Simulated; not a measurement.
# SnRhMn, PBE: a self-consistent calculation at fixed positions

Program: an electronic-structure code (development build), plane waves with its own PAW datasets. The cell is a known structure type with other elements put in, at an estimated volume. It was generated, and needn't be a real material.

## Input

Lengths are in Å, energies in eV and positions fractional. Keys for the starting density, mixing and convergence are left out.

```yaml
crystal:
  lattice:
    - [0.0, 2.995559, 2.995559]
    - [2.995559, 0.0, 2.995559]
    - [2.995559, 2.995559, 0.0]
  atoms:
    - { symbol: Sn, position: [0.0, 0.0, 0.0] }
    - { symbol: Rh, position: [0.25, 0.25, 0.25] }
    - { symbol: Mn, position: [0.5, 0.5, 0.5] }
kpoints:
  mp_grid: { grid: [5, 5, 5], shift: [0.0, 0.0, 0.0] }
magnetization:
  spin_polarized: false
scf:
  occupations: { method: fermi_dirac, width: 0.0905 }
  lower_state_search: "off"
hamiltonian:
  pseudopotentials: { kind: paw }
  xc: pbe
basis:
  ecutwfc: 420
```

## Result

- Free energy: -16325.2722 eV per cell, -5441.7574 eV per atom (its zero depends on the PAW datasets)
- Energy extrapolated to zero smearing: -16325.1899 eV per cell
- Valence electrons: 46
- k-points at the start of the run: 10
- Spin: not polarised

Electrons near each atom are the smooth valence density's integral over a sphere (radii in Å: Sn 1.40, Rh 1.40, Mn 1.40). The spheres may overlap, only waves up to 11 Å⁻¹ are summed, and the values aren't ionic charges.

| Atom | Electrons |
|---|---|
| Sn 1 | 12.49 |
| Rh 2 | 16.56 |
| Mn 3 | 14.40 |

Long-wave Fourier components of the smooth valence density, as the integral over the cell of the density times exp(-iG·r), in electrons:

| h k l | d, Å | Re | Im |
|---|---|---|---|
| 0 1 0 | 3.459 | -2.13 | -11.9 |
| 1 0 0 | 3.459 | -2.13 | -11.9 |
| 0 0 1 | 3.459 | -2.13 | -11.9 |
| 1 1 1 | 3.459 | -2.13 | 11.9 |
| 0 1 1 | 2.996 | 7.79 | 0.00 |
| 1 0 1 | 2.996 | 7.79 | 0.00 |
| 1 1 0 | 2.996 | 7.79 | 0.00 |
| 0 1 -1 | 2.118 | 20.7 | 0.00 |
| 1 0 -1 | 2.118 | 20.7 | 0.00 |
| 1 -1 0 | 2.118 | 20.7 | 0.00 |
| 1 1 2 | 2.118 | 20.7 | 0.00 |
| 1 2 1 | 2.118 | 20.7 | 0.00 |
| 2 1 1 | 2.118 | 20.7 | 0.00 |
| 1 -1 1 | 1.806 | -2.19 | -5.51 |

This state isn't known to be the ground state. Spin polarisation was switched off, and a magnetic state may lie much lower.
